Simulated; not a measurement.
# CdNa4P2, PBE: a self-consistent calculation at fixed positions

Program: an electronic-structure code (development build), plane waves with its own PAW datasets. The cell is strained, with displaced atoms. It was generated, and needn't be a real material.

## Input

Lengths are in Å, energies in eV and positions fractional. Keys for the starting density, mixing and convergence are left out.

```yaml
crystal:
  lattice:
    - [2.877621, 4.809955, 0.05205]
    - [-2.814848, 4.773714, -0.045299]
    - [-2.681642, 1.585325, 9.160469]
  atoms:
    - { symbol: Cd, position: [0.975721, 0.998903, 0.017934] }
    - { symbol: Na, position: [0.416042, 0.212793, 0.187635] }
    - { symbol: Na, position: [0.605189, 0.791792, 0.810699] }
    - { symbol: P, position: [0.089132, 0.821279, 0.256174] }
    - { symbol: P, position: [0.926019, 0.186041, 0.733261] }
    - { symbol: Na, position: [0.20851, 0.578416, 0.626486] }
    - { symbol: Na, position: [0.789347, 0.40773, 0.365818] }
kpoints:
  mp_grid: { grid: [4, 4, 2], shift: [0.5, 0.5, 0.0] }
magnetization:
  spin_polarized: false
scf:
  occupations: { method: fermi_dirac }
  lower_state_search: "off"
hamiltonian:
  pseudopotentials: { kind: paw }
  xc: pbe
basis:
  ecutwfc: 420
```

## Result

- Free energy: -15712.6045 eV per cell, -2244.6578 eV per atom (its zero depends on the PAW datasets)
- Energy extrapolated to zero smearing: -15712.5994 eV per cell
- Valence electrons: 66
- k-points at the start of the run: 16
- Spin: not polarised

Electrons near each atom are the smooth valence density's integral over a sphere (radii in Å: Cd 1.40, Na 1.40, P 1.39). The spheres may overlap, only waves up to 11 Å⁻¹ are summed, and the values aren't ionic charges.

| Atom | Electrons |
|---|---|
| Cd 1 | 18.90 |
| Na 2 | 8.16 |
| Na 3 | 8.15 |
| P 4 | 4.46 |
| P 5 | 4.16 |
| Na 6 | 8.14 |
| Na 7 | 8.13 |

Long-wave Fourier components of the smooth valence density, as its integral over the cell times exp(-iG·r), in electrons:

| h k l | d, Å | Re | Im |
|---|---|---|---|
| 0 0 1 | 9.204 | 13.0 | -2.34 |
| 1 0 0 | 4.869 | 14.2 | 3.15 |
| 0 1 1 | 4.768 | 13.9 | -1.40 |
| 1 1 0 | 4.720 | 15.1 | 3.40 |
| 0 1 0 | 4.630 | 10.2 | -0.55 |
| 0 0 2 | 4.602 | -2.84 | -4.34 |
| 1 0 -1 | 4.592 | 8.70 | 4.12 |
| 1 1 1 | 4.528 | 11.7 | -0.77 |
| 1 0 1 | 4.064 | 8.15 | 1.61 |
| 1 1 -1 | 3.934 | 5.71 | 5.90 |
| 0 1 2 | 3.925 | 7.93 | -2.72 |
| 0 1 -1 | 3.703 | 37.9 | 2.09 |
| 1 1 2 | 3.621 | 37.9 | -0.68 |
| 1 0 -2 | 3.620 | 36.5 | 4.44 |

This state isn't known to be the ground state.
